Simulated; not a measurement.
# Cu2O2, PBE: a self-consistent calculation at fixed positions

Program: an electronic-structure code (development build), plane waves with its own PAW datasets. The cell is a known structure type with other elements put in, at an estimated volume. It was generated, and needn't be a real material.

## Input

Lengths are in Å, energies in eV and positions fractional. Keys for the starting density, mixing and convergence are left out.

```yaml
crystal:
  lattice:
    - [2.1387403, 2.1387403, 0.0]
    - [-2.1387403, 2.1387403, 0.0]
    - [0.0, 0.0, 4.2774806]
  atoms:
    - { symbol: Cu, position: [0.0, 0.0, 0.0], spin: 1.0 }
    - { symbol: Cu, position: [0.5, 0.5, 0.5], spin: 1.0 }
    - { symbol: O, position: [0.0, 0.0, 0.5] }
    - { symbol: O, position: [0.5, 0.5, 0.0] }
kpoints:
  mp_grid: { grid: [6, 6, 4], shift: [0.0, 0.0, 0.0] }
magnetization:
  spin_polarized: true
scf:
  occupations: { method: gaussian, width: 0.0752 }
hamiltonian:
  pseudopotentials: { kind: paw }
  xc: pbe
basis:
  ecutwfc: 420
```

## Result

- Free energy: -14381.8019 eV per cell, -3595.4505 eV per atom (its zero depends on the PAW datasets)
- Energy extrapolated to zero smearing: -14381.7986 eV per cell
- Valence electrons: 50
- k-points at the start of the run: 30
- Spin: collinear
- Total spin moment of the cell: about 0.8 μB

Electrons near each atom are the smooth valence density's integral over a sphere (radii in Å: Cu 1.40, O 0.95). The spheres may overlap, only waves up to 11 Å⁻¹ are summed, and the values aren't ionic charges. The spin moments are the program's own, from other spheres that don't overlap.

| Atom | Electrons | Spin moment, μB |
|---|---|---|
| Cu 1 | 18.67 | 0.25 |
| Cu 2 | 18.67 | 0.25 |
| O 3 | 5.64 | 0.14 |
| O 4 | 5.64 | 0.14 |

Long-wave Fourier components of the smooth valence density, as its integral over the cell times exp(-iG·r), in electrons:

| h k l | d, Å | Re | Im |
|---|---|---|---|
| 0 1 1 | 2.470 | 18.7 | 0.00 |
| 0 1 -1 | 2.470 | 18.7 | 0.00 |
| 1 0 1 | 2.470 | 18.7 | 0.00 |
| 1 0 -1 | 2.470 | 18.7 | 0.00 |
| 0 0 2 | 2.139 | 30.5 | 0.00 |
| 1 1 0 | 2.139 | 30.5 | 0.00 |
| 1 -1 0 | 2.139 | 30.5 | 0.00 |
| 0 2 0 | 1.512 | 21.1 | 0.00 |
| 1 1 2 | 1.512 | 21.1 | 0.00 |
| 1 1 -2 | 1.512 | 21.1 | 0.00 |
| 1 -1 2 | 1.512 | 21.1 | 0.00 |
| 1 -1 -2 | 1.512 | 21.1 | 0.00 |
| 2 0 0 | 1.512 | 21.1 | 0.00 |
| 0 1 3 | 1.290 | 11.7 | 0.00 |

This state isn't known to be the ground state.
